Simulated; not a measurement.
# Pb2I4, a composed functional: a self-consistent calculation at fixed positions

Program: an electronic-structure code (development build), plane waves with its own PAW datasets. The cell is strained, with displaced atoms. It was generated, and needn't be a real material.

## Input

Lengths are in Å, energies in eV and positions fractional. Keys for the starting density, mixing and convergence are left out.

```yaml
crystal:
  lattice:
    - [4.649329, -0.006341, 0.016491]
    - [-2.330156, 3.978122, 0.033208]
    - [-2.275984, 1.474765, 14.085891]
  atoms:
    - { symbol: Pb, position: [0.947799, 0.980017, 0.989913] }
    - { symbol: Pb, position: [0.408979, 0.457242, 0.516858] }
    - { symbol: I, position: [0.148666, 0.879394, 0.395591] }
    - { symbol: I, position: [0.857144, 0.093703, 0.647097] }
    - { symbol: I, position: [0.27126, 0.684009, 0.850421] }
    - { symbol: I, position: [0.697517, 0.273208, 0.139396] }
kpoints:
  mp_grid: { grid: [5, 5, 2], shift: [0.5, 0.0, 0.5] }
magnetization:
  spin_polarized: false
scf:
  occupations: { method: fermi_dirac }
  lower_state_search: "off"
hamiltonian:
  pseudopotentials: { kind: paw }
  xc: { exchange: { slater: 0.26, rpw86: 0.74 }, correlation: pbe }
basis:
  ecutwfc: 420
```

## Result

- Free energy: -53713.0990 eV per cell, -8952.1832 eV per atom (its zero depends on the PAW datasets)
- Energy extrapolated to zero smearing: -53713.0990 eV per cell
- Valence electrons: 96
- k-points at the start of the run: 25
- Spin: not polarised

Electrons near each atom are the smooth valence density's integral over a sphere (radii in Å: Pb 1.40, I 1.40). The spheres may overlap, only waves up to 11 Å⁻¹ are summed, and the values aren't ionic charges.

| Atom | Electrons |
|---|---|
| Pb 1 | 11.78 |
| Pb 2 | 11.89 |
| I 3 | 15.09 |
| I 4 | 15.08 |
| I 5 | 15.04 |
| I 6 | 15.02 |

Long-wave Fourier components of the smooth valence density, as its integral over the cell times exp(-iG·r), in electrons:

| h k l | d, Å | Re | Im |
|---|---|---|---|
| 0 0 1 | 14.078 | -2.68 | 6.03 |
| 0 0 2 | 7.039 | 16.1 | -1.47 |
| 0 0 3 | 4.693 | -6.46 | -4.68 |
| 1 -1 -1 | 4.002 | 14.9 | -1.62 |
| 1 0 0 | 3.997 | 10.4 | -2.88 |
| 0 1 0 | 3.949 | 12.6 | -0.59 |
| 1 -1 0 | 3.944 | -3.86 | 5.43 |
| 1 0 -1 | 3.926 | -2.74 | 7.09 |
| 0 1 1 | 3.921 | -6.78 | -0.41 |
| 1 0 1 | 3.768 | 7.78 | 13.0 |
| 1 -1 -2 | 3.761 | 9.54 | -0.47 |
| 0 1 -1 | 3.694 | 7.97 | 0.13 |
| 0 1 2 | 3.625 | -34.6 | 0.42 |
| 1 -1 1 | 3.622 | -37.5 | 4.55 |

This state isn't known to be the ground state.
